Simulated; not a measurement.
# Rh3Cr3As3, a composed functional: a self-consistent calculation at fixed positions

Program: an electronic-structure code (development build), plane waves with its own PAW datasets. The cell is a slab in vacuum. It was generated, and needn't be a real material.

## Input

Lengths are in Å, energies in eV and positions fractional. Keys for the starting density, mixing and convergence are left out.

```yaml
crystal:
  lattice:
    - [6.372466, 0.0, 0.0]
    - [-0.059691, -3.804633, 0.0]
    - [0.0, 0.0, 16.731841]
  atoms:
    - { symbol: Rh, position: [0.239345, 0.087633, 0.055412] }
    - { symbol: Rh, position: [0.345415, 0.076966, 0.307522] }
    - { symbol: Rh, position: [0.796516, 0.071906, 0.131184] }
    - { symbol: Cr, position: [0.511643, 0.567721, 0.051505] }
    - { symbol: Cr, position: [0.116703, 0.478769, 0.175288] }
    - { symbol: Cr, position: [0.673647, 0.533944, 0.239167] }
    - { symbol: As, position: [0.909359, 0.499817, 0.043898] }
    - { symbol: As, position: [0.93564, 0.021596, 0.271481] }
    - { symbol: As, position: [0.411647, 0.050476, 0.155385] }
kpoints:
  mp_grid: { grid: [3, 5, 1], shift: [0.5, 0.0, 0.0] }
magnetization:
  spin_polarized: false
scf:
  occupations: { method: fermi_dirac }
  lower_state_search: "off"
hamiltonian:
  pseudopotentials: { kind: paw }
  xc: { exchange: r2scan, correlation: pbe }
basis:
  ecutwfc: 500
```

## Result

- Free energy: -43973.5847 eV per cell, -4885.9539 eV per atom (its zero depends on the PAW datasets)
- Energy extrapolated to zero smearing: -43973.3297 eV per cell
- Valence electrons: 138
- k-points at the start of the run: 8
- Spin: not polarised

Electrons near each atom are the smooth valence density's integral over a sphere (radii in Å: Rh 1.40, Cr 1.40, As 1.40). The spheres may overlap, only waves up to 11 Å⁻¹ are summed, and the values aren't ionic charges.

| Atom | Electrons |
|---|---|
| Rh 1 | 16.72 |
| Rh 2 | 15.93 |
| Rh 3 | 16.52 |
| Cr 4 | 13.13 |
| Cr 5 | 13.20 |
| Cr 6 | 13.01 |
| As 7 | 14.29 |
| As 8 | 14.14 |
| As 9 | 15.04 |

Long-wave Fourier components of the smooth valence density, as its integral over the cell times exp(-iG·r), in electrons:

| h k l | d, Å | Re | Im |
|---|---|---|---|
| 0 0 1 | 16.732 | 61.9 | -95.0 |
| 0 0 2 | 8.366 | -18.2 | -52.6 |
| 1 0 0 | 6.372 | 0.27 | -3.93 |
| 1 0 1 | 5.955 | 0.81 | 0.16 |
| 1 0 -1 | 5.955 | 2.66 | 0.21 |
| 0 0 3 | 5.577 | 2.42 | -11.5 |
| 1 0 2 | 5.069 | 2.95 | -6.22 |
| 1 0 -2 | 5.069 | -4.66 | -2.96 |
| 1 0 3 | 4.197 | -8.54 | -4.39 |
| 1 0 -3 | 4.197 | 5.64 | -11.8 |
| 0 0 4 | 4.183 | 8.29 | -30.0 |
| 0 1 0 | 3.805 | 13.3 | -18.0 |
| 0 1 1 | 3.710 | -21.0 | -22.4 |
| 0 1 -1 | 3.710 | 6.59 | 10.4 |

This state isn't known to be the ground state.
